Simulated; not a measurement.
# SnNiP, HSE06: a self-consistent calculation at fixed positions

Program: an electronic-structure code (development build), plane waves with its own PAW datasets. The cell is a known structure type with other elements put in, then strained and with its atoms displaced. It was generated, and needn't be a real material.

## Input

Lengths are in Å, energies in eV and positions fractional. Keys for the starting density, mixing and convergence are left out.

```yaml
crystal:
  lattice:
    - [0.046459, 2.951527, 3.132342]
    - [2.963534, 0.002767, 3.176033]
    - [2.928046, 2.959731, 0.038255]
  atoms:
    - { symbol: Sn, position: [0.008128, 0.967728, 0.057815] }
    - { symbol: Ni, position: [0.216816, 0.245859, 0.199121], spin: 2.0 }
    - { symbol: P, position: [0.478941, 0.512213, 0.497532] }
kpoints:
  mp_grid: { grid: [5, 5, 5], shift: [0, 0, 0] }
magnetization:
  spin_polarized: true
scf:
  occupations: { method: fermi_dirac }
hamiltonian:
  pseudopotentials: { kind: paw }
  xc: hse06
basis:
  ecutwfc: 420
```

## Result

- Free energy: -12621.6651 eV per cell, -4207.2217 eV per atom (its zero depends on the PAW datasets)
- Energy extrapolated to zero smearing: -12621.6464 eV per cell
- Valence electrons: 37
- k-points at the start of the run: 63
- Spin: collinear, with every site's spin moment under 0.01 μB

Electrons near each atom are the smooth valence density's integral over a sphere (radii in Å: Sn 1.40, Ni 1.38, P 1.39). The spheres may overlap, only waves up to 11 Å⁻¹ are summed, and the values aren't ionic charges.

| Atom | Electrons |
|---|---|
| Sn 1 | 12.35 |
| Ni 2 | 17.97 |
| P 3 | 4.39 |

Long-wave Fourier components of the smooth valence density, as its integral over the cell times exp(-iG·r), in electrons:

| h k l | d, Å | Re | Im |
|---|---|---|---|
| 1 1 1 | 3.497 | -1.12 | 10.3 |
| 0 1 0 | 3.492 | 7.02 | -12.6 |
| 0 0 1 | 3.439 | 10.8 | -17.1 |
| 1 0 0 | 3.426 | 9.80 | -15.0 |
| 1 1 0 | 3.134 | -3.39 | -1.89 |
| 1 0 1 | 2.954 | -2.73 | -9.84 |
| 0 1 1 | 2.922 | -3.24 | -5.97 |
| 1 2 1 | 2.167 | 15.6 | 6.13 |
| 0 1 -1 | 2.152 | 16.0 | -0.20 |
| 2 1 1 | 2.148 | 14.0 | 6.34 |
| 1 0 -1 | 2.109 | 16.7 | 0.56 |
| 1 1 2 | 2.081 | 11.9 | 5.40 |
| 1 -1 0 | 2.074 | 16.3 | 0.67 |
| 1 2 0 | 1.882 | 1.78 | 11.3 |

This state isn't known to be the ground state.
